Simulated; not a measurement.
# FCsH4, r2SCAN: a self-consistent calculation at fixed positions

Program: an electronic-structure code (development build), plane waves with its own PAW datasets. The cell is a known structure type with other elements put in, at an estimated volume. It was generated, and needn't be a real material.

## Input

Lengths are in Å, energies in eV and positions fractional. Keys for the starting density, mixing and convergence are left out.

```yaml
crystal:
  lattice:
    - [4.354617, 0.0, 0.0]
    - [0.0, 4.354617, 0.0]
    - [0.0, 0.0, 4.354617]
  atoms:
    - { symbol: F, position: [0.0, 0.0, 0.0] }
    - { symbol: Cs, position: [0.5, 0.5, 0.5] }
    - { symbol: H, position: [0.148, 0.148, 0.148] }
    - { symbol: H, position: [0.148, 0.852, 0.852] }
    - { symbol: H, position: [0.852, 0.852, 0.148] }
    - { symbol: H, position: [0.852, 0.148, 0.852] }
kpoints:
  mp_grid: { grid: [4, 4, 4], shift: [0.0, 0.0, 0.0] }
magnetization:
  spin_polarized: false
scf:
  occupations: { method: fermi_dirac }
  lower_state_search: "off"
hamiltonian:
  pseudopotentials: { kind: paw }
  xc: r2scan
basis:
  ecutwfc: 500
```

## Result

- Free energy: -6547.2442 eV per cell, -1091.2074 eV per atom (its zero depends on the PAW datasets)
- Energy extrapolated to zero smearing: -6547.1831 eV per cell
- Valence electrons: 20
- k-points at the start of the run: 10
- Spin: not polarised

Electrons near each atom are the smooth valence density's integral over a sphere (radii in Å: F 0.96, Cs 1.40, H 0.66). The spheres may overlap, only waves up to 11 Å⁻¹ are summed, and the values aren't ionic charges.

| Atom | Electrons |
|---|---|
| F 1 | 7.00 |
| Cs 2 | 6.72 |
| H 3 | 0.72 |
| H 4 | 0.72 |
| H 5 | 0.72 |
| H 6 | 0.72 |

Long-wave Fourier components of the smooth valence density, as its integral over the cell times exp(-iG·r), in electrons:

| h k l | d, Å | Re | Im |
|---|---|---|---|
| 0 0 1 | 4.355 | 2.59 | 0.00 |
| 0 1 0 | 4.355 | 2.59 | 0.00 |
| 1 0 0 | 4.355 | 2.59 | 0.00 |
| 0 1 1 | 3.079 | 9.13 | 0.00 |
| 0 1 -1 | 3.079 | 9.13 | 0.00 |
| 1 0 1 | 3.079 | 9.13 | 0.00 |
| 1 0 -1 | 3.079 | 9.13 | 0.00 |
| 1 1 0 | 3.079 | 9.13 | 0.00 |
| 1 -1 0 | 3.079 | 9.13 | 0.00 |
| 1 1 1 | 2.514 | 3.16 | 1.11 |
| 1 1 -1 | 2.514 | 3.16 | -1.11 |
| 1 -1 1 | 2.514 | 3.16 | -1.11 |
| 1 -1 -1 | 2.514 | 3.16 | 1.11 |
| 0 0 2 | 2.177 | 4.76 | 0.00 |

This state isn't known to be the ground state.
